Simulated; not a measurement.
# PtK2Br6Cl, BLYP: a self-consistent calculation at fixed positions

Program: an electronic-structure code (development build), plane waves with its own PAW datasets. The cell is a crystal's, with a point defect. It was generated, and needn't be a real material.

## Input

Lengths are in Å, energies in eV and positions fractional. Keys for the starting density, mixing and convergence are left out.

```yaml
crystal:
  lattice:
    - [-0.028441, 5.131535, 5.199329]
    - [5.156363, -0.010601, 5.181489]
    - [5.201834, 5.159166, -0.056072]
  atoms:
    - { symbol: Pt, position: [0.00796, 0.98782, 0.994109] }
    - { symbol: K, position: [0.236392, 0.247333, 0.236216] }
    - { symbol: K, position: [0.720742, 0.731605, 0.761541] }
    - { symbol: Br, position: [0.753596, 0.243145, 0.226913] }
    - { symbol: Br, position: [0.244267, 0.753912, 0.271606] }
    - { symbol: Br, position: [0.240178, 0.755936, 0.764603] }
    - { symbol: Br, position: [0.750562, 0.234077, 0.729037] }
    - { symbol: Br, position: [0.196643, 0.235548, 0.791373] }
    - { symbol: Br, position: [0.768651, 0.744429, 0.252443] }
    - { symbol: Cl, position: [0.470278, 0.449209, 0.592335] }
kpoints:
  mp_grid: { grid: [3, 3, 3], shift: [0.0, 0.5, 0.0] }
magnetization:
  spin_polarized: false
scf:
  occupations: { method: fermi_dirac }
  lower_state_search: "off"
hamiltonian:
  pseudopotentials: { kind: paw }
  xc: blyp
basis:
  ecutwfc: 420
```

## Result

- Free energy: -33495.1525 eV per cell, -3349.5152 eV per atom (its zero depends on the PAW datasets)
- Energy extrapolated to zero smearing: -33495.0822 eV per cell
- Valence electrons: 85
- k-points at the start of the run: 14
- Spin: not polarised

Electrons near each atom are the smooth valence density's integral over a sphere (radii in Å: Pt 1.40, K 1.40, Br 1.40, Cl 1.28). The spheres may overlap, only waves up to 11 Å⁻¹ are summed, and the values aren't ionic charges.

| Atom | Electrons |
|---|---|
| Pt 1 | 17.14 |
| K 2 | 7.79 |
| K 3 | 7.79 |
| Br 4 | 6.11 |
| Br 5 | 6.02 |
| Br 6 | 6.22 |
| Br 7 | 6.16 |
| Br 8 | 6.31 |
| Br 9 | 6.12 |
| Cl 10 | 6.30 |

Long-wave Fourier components of the smooth valence density, as its integral over the cell times exp(-iG·r), in electrons:

| h k l | d, Å | Re | Im |
|---|---|---|---|
| 0 0 1 | 6.039 | 13.1 | 3.40 |
| 1 0 0 | 5.996 | 12.4 | -1.62 |
| 0 1 0 | 5.970 | 10.7 | -0.53 |
| 1 1 1 | 5.953 | 10.9 | 1.41 |
| 1 1 0 | 5.218 | 16.8 | -0.72 |
| 0 1 1 | 5.193 | 16.3 | -1.46 |
| 1 0 1 | 5.151 | 16.5 | -4.21 |
| 1 0 -1 | 3.707 | 20.0 | 1.79 |
| 0 1 -1 | 3.679 | 19.3 | 2.53 |
| 1 1 2 | 3.663 | 20.1 | -0.53 |
| 1 2 1 | 3.655 | 19.8 | 5.49 |
| 2 1 1 | 3.652 | 20.7 | 3.58 |
| 1 -1 0 | 3.651 | 20.5 | -1.00 |
| 1 1 -1 | 3.161 | 5.75 | -4.48 |

This state isn't known to be the ground state.
